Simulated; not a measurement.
# Ge4Ni4Pr4, PBE: a self-consistent calculation at fixed positions

Program: an electronic-structure code (development build), plane waves with its own PAW datasets. The cell is a slab in vacuum. It was generated, and needn't be a real material.

## Input

Lengths are in Å, energies in eV and positions fractional. Keys for the starting density, mixing and convergence are left out.

```yaml
crystal:
  lattice:
    - [7.382265, 0.0, 0.0]
    - [-0.028079, 4.413739, 0.0]
    - [0.0, 0.0, 18.408642]
  atoms:
    - { symbol: Ge, position: [0.807583, 0.242353, 0.13899] }
    - { symbol: Ge, position: [0.679081, 0.737947, 0.350742] }
    - { symbol: Ge, position: [0.289903, 0.25232, 0.257898] }
    - { symbol: Ge, position: [0.194403, 0.763912, 0.066782] }
    - { symbol: Ni, position: [0.197807, 0.249727, 0.136944] }
    - { symbol: Ni, position: [0.286702, 0.769039, 0.335128] }
    - { symbol: Ni, position: [0.689123, 0.267148, 0.276892] }
    - { symbol: Ni, position: [0.789503, 0.73939, 0.066096] }
    - { symbol: Pr, position: [0.974645, 0.244513, 0.388044] }
    - { symbol: Pr, position: [0.496413, 0.744515, 0.185054] }
    - { symbol: Pr, position: [0.50089, 0.253065, 0.014852] }
    - { symbol: Pr, position: [0.993188, 0.73693, 0.218704] }
kpoints:
  mp_grid: { grid: [3, 4, 1], shift: [0.0, 0.0, 0.0] }
magnetization:
  spin_polarized: false
scf:
  occupations: { method: fermi_dirac }
  lower_state_search: "off"
hamiltonian:
  pseudopotentials: { kind: paw }
  xc: pbe
basis:
  ecutwfc: 420
```

## Result

- Free energy: -68276.2415 eV per cell, -5689.6868 eV per atom (its zero depends on the PAW datasets)
- Energy extrapolated to zero smearing: -68275.2428 eV per cell
- Valence electrons: 180
- k-points at the start of the run: 7
- Spin: not polarised

Electrons near each atom are the smooth valence density's integral over a sphere (radii in Å: Ge 1.40, Ni 1.38, Pr 1.40). The spheres may overlap, only waves up to 11 Å⁻¹ are summed, and the values aren't ionic charges.

| Atom | Electrons |
|---|---|
| Ge 1 | 12.93 |
| Ge 2 | 12.76 |
| Ge 3 | 13.02 |
| Ge 4 | 12.81 |
| Ni 5 | 17.59 |
| Ni 6 | 17.27 |
| Ni 7 | 17.43 |
| Ni 8 | 17.31 |
| Pr 9 | 10.37 |
| Pr 10 | 10.44 |
| Pr 11 | 10.37 |
| Pr 12 | 10.45 |

Long-wave Fourier components of the smooth valence density, as the integral over the cell of the density times exp(-iG·r), in electrons:

| h k l | d, Å | Re | Im |
|---|---|---|---|
| 0 0 1 | 18.409 | 39.0 | -128 |
| 0 0 2 | 9.204 | -31.9 | -21.8 |
| 1 0 0 | 7.382 | -0.50 | 0.72 |
| 1 0 1 | 6.852 | -1.42 | -0.82 |
| 1 0 -1 | 6.852 | 1.92 | -0.26 |
| 0 0 3 | 6.136 | 22.8 | -20.4 |
| 1 0 2 | 5.759 | 2.68 | -6.14 |
| 1 0 -2 | 5.759 | 8.63 | 16.6 |
| 1 0 3 | 4.719 | -13.7 | -13.5 |
| 1 0 -3 | 4.719 | -21.5 | 24.6 |
| 0 0 4 | 4.602 | -17.7 | -36.8 |
| 0 1 0 | 4.414 | -1.18 | 0.23 |
| 0 1 1 | 4.292 | -4.81 | -0.11 |
| 0 1 -1 | 4.292 | 3.95 | -2.63 |

This state isn't known to be the ground state. Spin polarisation was switched off, and a magnetic state may lie much lower.
